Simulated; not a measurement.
# Cr4Si4, a composed functional: a self-consistent calculation at fixed positions

Program: an electronic-structure code (development build), plane waves with its own PAW datasets. The cell is a known structure type with other elements put in, then strained and with its atoms displaced. It was generated, and needn't be a real material.

## Input

Lengths are in Å, energies in eV and positions fractional. Keys for the starting density, mixing and convergence are left out.

```yaml
crystal:
  lattice:
    - [4.841098, -0.03991, -0.007206]
    - [-0.053394, 6.70768, -0.107398]
    - [-0.005077, -0.056561, 3.442091]
  atoms:
    - { symbol: Cr, position: [0.118788, 0.191137, 0.26075] }
    - { symbol: Cr, position: [0.911092, 0.814373, 0.697902] }
    - { symbol: Cr, position: [0.621171, 0.302348, 0.752333] }
    - { symbol: Cr, position: [0.366781, 0.666355, 0.244962] }
    - { symbol: Si, position: [0.591251, 0.032556, 0.255246] }
    - { symbol: Si, position: [0.392767, 0.981181, 0.788949] }
    - { symbol: Si, position: [0.127521, 0.471343, 0.729069] }
    - { symbol: Si, position: [0.880218, 0.52978, 0.275588] }
kpoints:
  mp_grid: { grid: [4, 3, 5], shift: [0.0, 0.0, 0.0] }
magnetization:
  spin_polarized: false
scf:
  occupations: { method: cold, width: 0.1077 }
  lower_state_search: "off"
hamiltonian:
  pseudopotentials: { kind: paw }
  xc: { exchange: r2scan, correlation: pbesol }
basis:
  ecutwfc: 500
```

## Result

- Free energy: -16103.6814 eV per cell, -2012.9602 eV per atom (its zero depends on the PAW datasets)
- Energy extrapolated to zero smearing: -16103.6792 eV per cell
- Valence electrons: 72
- k-points at the start of the run: 31
- Spin: not polarised

Electrons near each atom are the smooth valence density's integral over a sphere (radii in Å: Cr 1.40, Si 1.40). The spheres may overlap, only waves up to 11 Å⁻¹ are summed, and the values aren't ionic charges.

| Atom | Electrons |
|---|---|
| Cr 1 | 13.38 |
| Cr 2 | 13.30 |
| Cr 3 | 13.43 |
| Cr 4 | 13.37 |
| Si 5 | 4.38 |
| Si 6 | 4.39 |
| Si 7 | 4.26 |
| Si 8 | 4.19 |

Long-wave Fourier components of the smooth valence density, as the integral over the cell of the density times exp(-iG·r), in electrons:

| h k l | d, Å | Re | Im |
|---|---|---|---|
| 0 1 0 | 6.704 | -0.88 | -1.46 |
| 1 0 0 | 4.841 | 1.74 | -2.72 |
| 1 -1 0 | 3.955 | 5.05 | -1.30 |
| 1 1 0 | 3.895 | 8.70 | 3.52 |
| 0 0 1 | 3.441 | -3.70 | -0.57 |
| 0 2 0 | 3.352 | -21.8 | -2.42 |
| 0 1 -1 | 3.102 | -1.15 | -3.90 |
| 0 1 1 | 3.022 | -0.83 | -0.29 |
| 1 0 -1 | 2.809 | 17.5 | -1.62 |
| 1 0 1 | 2.800 | -24.7 | -1.25 |
| 1 -2 0 | 2.777 | 13.9 | -2.96 |
| 1 2 0 | 2.735 | -18.2 | 1.88 |
| 1 -1 1 | 2.617 | 20.7 | -0.50 |
| 1 1 -1 | 2.607 | 22.3 | -3.50 |

This state isn't known to be the ground state. Spin polarisation was switched off, and a magnetic state may lie much lower.
